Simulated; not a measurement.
# Zr2SN2Li2CuO2, r2SCAN: a self-consistent calculation at fixed positions

Program: an electronic-structure code (development build), plane waves with its own PAW datasets. The cell is a stack of two films. It was generated, and needn't be a real material.

## Input

Lengths are in Å, energies in eV and positions fractional. Keys for the starting density, mixing and convergence are left out.

```yaml
crystal:
  lattice:
    - [3.283528, 0.008801, 0.004923]
    - [1.630657, -4.105571, 0.026886]
    - [0.014746, -0.057968, 10.015476]
  atoms:
    - { symbol: Zr, position: [0.339408, 0.041849, 0.450191], spin: 0.0 }
    - { symbol: Zr, position: [0.971349, 0.760207, 0.114881], spin: 0.0 }
    - { symbol: S, position: [0.689803, 0.409184, 0.288804], spin: 0.0 }
    - { symbol: "N", position: [0.296438, 0.105551, 0.070861], spin: 0.0 }
    - { symbol: "N", position: [0.948857, 0.793575, 0.507078], spin: 0.0 }
    - { symbol: Li, position: [0.32004, 0.788923, 0.750438], spin: 0.0 }
    - { symbol: Li, position: [0.695305, 0.051973, 0.916097], spin: 0.0 }
    - { symbol: Cu, position: [0.030248, 0.35427, 0.634722], spin: 1.0 }
    - { symbol: O, position: [0.336181, 0.780643, 0.976688], spin: 0.0 }
    - { symbol: O, position: [0.726887, 0.065385, 0.718415], spin: 0.0 }
kpoints:
  mp_grid: { grid: [6, 5, 2], shift: [0.0, 0.5, 0.0] }
magnetization:
  spin_polarized: true
scf:
  occupations: { method: fermi_dirac }
hamiltonian:
  pseudopotentials: { kind: paw }
  xc: r2scan
basis:
  ecutwfc: 500
```

## Result

- Free energy: -18246.8860 eV per cell, -1824.6886 eV per atom (its zero depends on the PAW datasets)
- Energy extrapolated to zero smearing: -18246.8528 eV per cell
- Valence electrons: 77
- k-points at the start of the run: 32
- Spin: collinear
- Total spin moment of the cell: about 0.6 μB

Electrons near each atom are the smooth valence density's integral over a sphere (radii in Å: Zr 1.40, S 1.32, N 1.02, Li 1.40, Cu 1.40, O 0.95). The spheres may overlap, only waves up to 11 Å⁻¹ are summed, and the values aren't ionic charges. The spin moments are the program's own, from other spheres that don't overlap.

| Atom | Electrons | Spin moment, μB |
|---|---|---|
| Zr 1 | 10.38 | 0.01 |
| Zr 2 | 10.44 | 0.05 |
| S 3 | 5.43 | 0.01 |
| N 4 | 4.80 | 0.18 |
| N 5 | 4.93 | 0.00 |
| Li 6 | 3.13 | 0.00 |
| Li 7 | 3.56 | 0.00 |
| Cu 8 | 18.57 | 0.00 |
| O 9 | 5.81 | 0.07 |
| O 10 | 5.60 | 0.01 |

Long-wave Fourier components of the smooth valence density, as its integral over the cell times exp(-iG·r), in electrons:

| h k l | d, Å | Re | Im |
|---|---|---|---|
| 0 0 1 | 10.015 | -9.28 | 6.63 |
| 0 0 2 | 5.008 | 8.40 | -20.7 |
| 0 1 0 | 4.110 | 7.72 | -3.49 |
| 0 1 1 | 3.818 | 14.4 | 13.0 |
| 0 1 -1 | 3.787 | -5.92 | 16.3 |
| 0 0 3 | 3.338 | 11.0 | -4.91 |
| 0 1 2 | 3.195 | 1.46 | 17.2 |
| 0 1 -2 | 3.159 | 15.0 | -0.51 |
| 1 0 0 | 3.055 | 14.1 | -5.62 |
| 1 1 0 | 3.043 | -10.8 | -5.70 |
| 1 0 -1 | 2.923 | -8.00 | -7.65 |
| 1 0 1 | 2.921 | -9.71 | 6.74 |
| 1 1 1 | 2.918 | 14.5 | 3.25 |
| 1 1 -1 | 2.906 | 7.09 | 11.5 |

This state isn't known to be the ground state.
